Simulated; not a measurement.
# Ca2Sn2Si2O10, PBE: a self-consistent calculation at fixed positions

Program: an electronic-structure code (development build), plane waves with its own PAW datasets. The cell is strained, with displaced atoms. It was generated, and needn't be a real material.

## Input

Lengths are in Å, energies in eV and positions fractional. Keys for the starting density, mixing and convergence are left out.

```yaml
crystal:
  lattice:
    - [-7.151196, 0.061779, 0.020061]
    - [-1.291985, -4.445239, 3.099709]
    - [-1.368775, 4.417399, 3.026104]
  atoms:
    - { symbol: Ca, position: [0.763839, 0.829258, 0.156446] }
    - { symbol: Ca, position: [0.259803, 0.159088, 0.83369] }
    - { symbol: Sn, position: [0.486123, 0.494934, 0.512426] }
    - { symbol: Sn, position: [0.002127, 0.492632, 0.498992] }
    - { symbol: Si, position: [0.246579, 0.803081, 0.188178] }
    - { symbol: Si, position: [0.7521, 0.166862, 0.80634] }
    - { symbol: O, position: [0.268675, 0.4034, 0.568738] }
    - { symbol: O, position: [0.752136, 0.579121, 0.412407] }
    - { symbol: O, position: [0.068353, 0.105316, 0.252388] }
    - { symbol: O, position: [0.404542, 0.764156, 0.907821] }
    - { symbol: O, position: [0.915885, 0.87995, 0.756998] }
    - { symbol: O, position: [0.581435, 0.236459, 0.100027] }
    - { symbol: O, position: [0.636792, 0.171859, 0.599058] }
    - { symbol: O, position: [0.873999, 0.405555, 0.822577] }
    - { symbol: O, position: [0.366404, 0.820557, 0.407032] }
    - { symbol: O, position: [0.122959, 0.611328, 0.192198] }
kpoints:
  mp_grid: { grid: [3, 4, 4], shift: [0.0, 0.0, 0.5] }
magnetization:
  spin_polarized: false
scf:
  occupations: { method: fermi_dirac }
  lower_state_search: "off"
hamiltonian:
  pseudopotentials: { kind: paw }
  xc: pbe
basis:
  ecutwfc: 420
```

## Result

- Free energy: -22641.3382 eV per cell, -1415.0836 eV per atom (its zero depends on the PAW datasets)
- Energy extrapolated to zero smearing: -22641.3382 eV per cell
- Valence electrons: 116
- k-points at the start of the run: 24
- Spin: not polarised

Electrons near each atom are the smooth valence density's integral over a sphere (radii in Å: Ca 1.40, Sn 1.40, Si 1.40, O 0.95). The spheres may overlap, only waves up to 11 Å⁻¹ are summed, and the values aren't ionic charges.

| Atom | Electrons |
|---|---|
| Ca 1 | 8.55 |
| Ca 2 | 8.50 |
| Sn 3 | 13.17 |
| Sn 4 | 12.89 |
| Si 5 | 7.40 |
| Si 6 | 6.89 |
| O 7 | 5.97 |
| O 8 | 5.79 |
| O 9 | 5.78 |
| O 10 | 5.88 |
| O 11 | 5.85 |
| O 12 | 5.83 |
| O 13 | 5.90 |
| O 14 | 5.81 |
| O 15 | 5.85 |
| O 16 | 5.95 |

Long-wave Fourier components of the smooth valence density, as its integral over the cell times exp(-iG·r), in electrons:

| h k l | d, Å | Re | Im |
|---|---|---|---|
| 1 0 0 | 6.550 | 0.74 | -0.87 |
| 0 1 0 | 5.074 | -16.0 | 0.08 |
| 0 0 1 | 4.996 | -17.2 | 0.16 |
| 1 0 1 | 4.846 | 2.58 | -0.58 |
| 1 1 0 | 4.828 | -2.68 | 2.51 |
| 0 1 -1 | 4.430 | 11.8 | 1.63 |
| 1 -1 1 | 3.709 | -0.14 | -1.32 |
| 1 1 -1 | 3.632 | -0.38 | -0.02 |
| 1 -1 0 | 3.505 | -1.57 | -1.19 |
| 1 0 -1 | 3.447 | 1.11 | 3.55 |
| 1 1 1 | 3.331 | -0.38 | -1.16 |
| 2 0 1 | 3.302 | -27.7 | -1.16 |
| 2 0 0 | 3.275 | 1.73 | 5.21 |
| 2 1 0 | 3.269 | -27.9 | -3.08 |

This state isn't known to be the ground state.
